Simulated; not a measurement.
# Al2C6, PBE: a self-consistent calculation at fixed positions

Program: an electronic-structure code (development build), plane waves with its own PAW datasets. The cell is a known structure type with other elements put in, at an estimated volume. It was generated, and needn't be a real material.

## Input

Lengths are in Å, energies in eV and positions fractional. Keys for the starting density, mixing and convergence are left out.

```yaml
crystal:
  lattice:
    - [2.276707, 3.943365, 0.0]
    - [-2.276707, 3.943365, 0.0]
    - [0.0, -2.62891, 4.026639]
  atoms:
    - { symbol: Al, position: [0.0, 0.0, 0.0] }
    - { symbol: Al, position: [0.5, 0.5, 0.5] }
    - { symbol: C, position: [0.878, 0.622, 0.75] }
    - { symbol: C, position: [0.25, 0.878, 0.75] }
    - { symbol: C, position: [0.622, 0.25, 0.75] }
    - { symbol: C, position: [0.122, 0.378, 0.25] }
    - { symbol: C, position: [0.75, 0.122, 0.25] }
    - { symbol: C, position: [0.378, 0.75, 0.25] }
kpoints:
  mp_grid: { grid: [5, 5, 5], shift: [0.0, 0.0, 0.5] }
magnetization:
  spin_polarized: false
scf:
  occupations: { method: methfessel_paxton, width: 0.1098 }
  lower_state_search: "off"
hamiltonian:
  pseudopotentials: { kind: paw }
  xc: pbe
basis:
  ecutwfc: 420
```

## Result

- Free energy: -2548.7227 eV per cell, -318.5903 eV per atom (its zero depends on the PAW datasets)
- Energy extrapolated to zero smearing: -2548.7209 eV per cell
- Valence electrons: 30
- k-points at the start of the run: 19
- Spin: not polarised

Electrons near each atom are the smooth valence density's integral over a sphere (radii in Å: Al 1.40, C 1.06). The spheres may overlap, only waves up to 11 Å⁻¹ are summed, and the values aren't ionic charges.

| Atom | Electrons |
|---|---|
| Al 1 | 5.78 |
| Al 2 | 5.78 |
| C 3 | 3.60 |
| C 4 | 3.60 |
| C 5 | 3.60 |
| C 6 | 3.60 |
| C 7 | 3.60 |
| C 8 | 3.60 |

Long-wave Fourier components of the smooth valence density, as its integral over the cell times exp(-iG·r), in electrons:

| h k l | d, Å | Re | Im |
|---|---|---|---|
| 0 1 -1 | 3.302 | 3.81 | 0.00 |
| 1 0 -1 | 3.302 | 3.81 | 0.00 |
| 1 1 0 | 3.302 | 3.81 | 0.00 |
| 1 1 -2 | 2.398 | -0.88 | 0.00 |
| 0 1 1 | 2.398 | -0.88 | 0.00 |
| 1 0 1 | 2.398 | -0.88 | 0.00 |
| 1 -1 0 | 2.277 | -4.07 | 0.00 |
| 1 2 -1 | 2.277 | -4.07 | 0.00 |
| 2 1 -1 | 2.277 | -4.07 | 0.00 |
| 0 0 2 | 2.013 | -7.18 | 0.00 |
| 1 -1 1 | 1.982 | 5.45 | 0.00 |
| 1 -1 -1 | 1.982 | -5.45 | 0.00 |
| 1 2 -2 | 1.982 | -5.45 | 0.00 |
| 1 2 0 | 1.982 | 5.45 | 0.00 |

This state isn't known to be the ground state.
